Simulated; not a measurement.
# LuS2Cs, PBE: a self-consistent calculation at fixed positions

Program: an electronic-structure code (development build), plane waves with its own PAW datasets. The cell is a known structure type with other elements put in, at an estimated volume. It was generated, and needn't be a real material.

## Input

Lengths are in Å, energies in eV and positions fractional. Keys for the starting density, mixing and convergence are left out.

```yaml
crystal:
  lattice:
    - [1.990802, 3.448163, 0.0]
    - [-1.990802, 3.448163, 0.0]
    - [0.0, -2.298776, 7.594749]
  atoms:
    - { symbol: Lu, position: [0.5, 0.5, 0.5] }
    - { symbol: S, position: [0.2303, 0.2303, 0.6909] }
    - { symbol: S, position: [0.7697, 0.7697, 0.3091] }
    - { symbol: Cs, position: [0.0, 0.0, 0.0] }
kpoints:
  mp_grid: { grid: [5, 5, 3], shift: [0.5, 0.5, 0.5] }
magnetization:
  spin_polarized: false
scf:
  occupations: { method: fermi_dirac }
  lower_state_search: "off"
hamiltonian:
  pseudopotentials: { kind: paw }
  xc: pbe
basis:
  ecutwfc: 420
```

## Result

- Free energy: -22214.3339 eV per cell, -5553.5835 eV per atom (its zero depends on the PAW datasets)
- Energy extrapolated to zero smearing: -22214.3339 eV per cell
- Valence electrons: 46
- k-points at the start of the run: 24
- Spin: not polarised

Electrons near each atom are the smooth valence density's integral over a sphere (radii in Å: Lu 1.40, S 1.32, Cs 1.40). The spheres may overlap, only waves up to 11 Å⁻¹ are summed, and the values aren't ionic charges.

| Atom | Electrons |
|---|---|
| Lu 1 | 22.82 |
| S 2 | 5.43 |
| S 3 | 5.43 |
| Cs 4 | 6.74 |

Long-wave Fourier components of the smooth valence density, as its integral over the cell times exp(-iG·r), in electrons:

| h k l | d, Å | Re | Im |
|---|---|---|---|
| 0 0 1 | 7.595 | -19.7 | 0.00 |
| 0 0 2 | 3.797 | 18.1 | 0.00 |
| 0 1 0 | 3.409 | -13.7 | 0.00 |
| 1 0 0 | 3.409 | -13.7 | 0.00 |
| 1 1 -1 | 3.409 | -13.7 | 0.00 |
| 0 1 -1 | 3.300 | 15.5 | 0.00 |
| 1 0 -1 | 3.300 | 15.5 | 0.00 |
| 1 1 0 | 3.300 | 15.5 | 0.00 |
| 0 1 1 | 2.950 | 24.5 | 0.00 |
| 1 0 1 | 2.950 | 24.5 | 0.00 |
| 1 1 -2 | 2.950 | 24.5 | 0.00 |
| 0 1 -2 | 2.750 | -11.2 | 0.00 |
| 1 0 -2 | 2.750 | -11.2 | 0.00 |
| 1 1 1 | 2.750 | -11.2 | 0.00 |

This state isn't known to be the ground state.
